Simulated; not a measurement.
# Sn4O11Ba4, r2SCAN: a self-consistent calculation at fixed positions

Program: an electronic-structure code (development build), plane waves with its own PAW datasets. The cell is a crystal's, with a point defect. It was generated, and needn't be a real material.

## Input

Lengths are in Å, energies in eV and positions fractional. Keys for the starting density, mixing and convergence are left out.

```yaml
crystal:
  lattice:
    - [4.09181262, 4.09181262, 0.0]
    - [-4.09181262, 4.09181262, 0.0]
    - [0.0, 0.0, 8.18362524]
  atoms:
    - { symbol: Sn, position: [0.0, 0.0, 0.0] }
    - { symbol: Sn, position: [0.0, 0.0, 0.5] }
    - { symbol: Sn, position: [0.5, 0.5, 0.013310442], spin: 0.5 }
    - { symbol: Sn, position: [0.5, 0.5, 0.486689558], spin: 0.5 }
    - { symbol: O, position: [0.25, 0.75, 0.0] }
    - { symbol: O, position: [0.25, 0.75, 0.5] }
    - { symbol: O, position: [0.75, 0.25, 0.0] }
    - { symbol: O, position: [0.75, 0.25, 0.5] }
    - { symbol: O, position: [0.25, 0.25, 0.0] }
    - { symbol: O, position: [0.25, 0.25, 0.5] }
    - { symbol: O, position: [0.75, 0.75, 0.0] }
    - { symbol: O, position: [0.75, 0.75, 0.5] }
    - { symbol: O, position: [0.0, 0.0, 0.25] }
    - { symbol: O, position: [0.0, 0.0, 0.75] }
    - { symbol: O, position: [0.5, 0.5, 0.25] }
    - { symbol: Ba, position: [0.5, 0.0, 0.25] }
    - { symbol: Ba, position: [0.5, 0.0, 0.75] }
    - { symbol: Ba, position: [0.0, 0.5, 0.25] }
    - { symbol: Ba, position: [0.0, 0.5, 0.75] }
kpoints:
  mp_grid: { grid: [3, 3, 3], shift: [0.0, 0.0, 0.5] }
magnetization:
  spin_polarized: true
scf:
  occupations: { method: gaussian, width: 0.0138 }
hamiltonian:
  pseudopotentials: { kind: paw }
  xc: r2scan
basis:
  ecutwfc: 500
total_charge: 1
```

## Result

- Free energy: -54294.4842 eV per cell, -2857.6044 eV per atom (its zero depends on the PAW datasets)
- Energy extrapolated to zero smearing: -54294.4840 eV per cell
- Valence electrons: 161
- k-points at the start of the run: 6
- Spin: collinear, with every site's spin moment under 0.01 μB

Electrons near each atom are the smooth valence density's integral over a sphere (radii in Å: Sn 1.40, O 0.95, Ba 1.40). The spheres may overlap, only waves up to 11 Å⁻¹ are summed, and the values aren't ionic charges.

| Atom | Electrons |
|---|---|
| Sn 1 | 12.76 |
| Sn 2 | 12.76 |
| Sn 3 | 12.76 |
| Sn 4 | 12.76 |
| O 5 | 5.76 |
| O 6 | 5.76 |
| O 7 | 5.76 |
| O 8 | 5.76 |
| O 9 | 5.76 |
| O 10 | 5.76 |
| O 11 | 5.76 |
| O 12 | 5.76 |
| O 13 | 5.77 |
| O 14 | 5.77 |
| O 15 | 5.87 |
| Ba 16 | 7.38 |
| Ba 17 | 7.37 |
| Ba 18 | 7.38 |
| Ba 19 | 7.37 |

Long-wave Fourier components of the smooth valence density, as its integral over the cell times exp(-iG·r), in electrons:

| h k l | d, Å | Re | Im |
|---|---|---|---|
| 0 0 1 | 8.184 | 0.00 | -8.00 |
| 0 1 0 | 5.787 | 5.73 | 0.00 |
| 1 0 0 | 5.787 | 5.73 | 0.00 |
| 0 1 1 | 4.725 | 0.00 | 7.26 |
| 0 1 -1 | 4.725 | 0.00 | -7.26 |
| 1 0 1 | 4.725 | 0.00 | 7.26 |
| 1 0 -1 | 4.725 | 0.00 | -7.26 |
| 0 0 2 | 4.092 | 44.2 | 0.00 |
| 1 1 0 | 4.092 | 33.9 | 0.00 |
| 1 -1 0 | 4.092 | 33.9 | 0.00 |
| 1 1 1 | 3.660 | 0.00 | -6.56 |
| 1 1 -1 | 3.660 | 0.00 | 6.56 |
| 1 -1 1 | 3.660 | 0.00 | -6.56 |
| 1 -1 -1 | 3.660 | 0.00 | 6.56 |

This state isn't known to be the ground state.
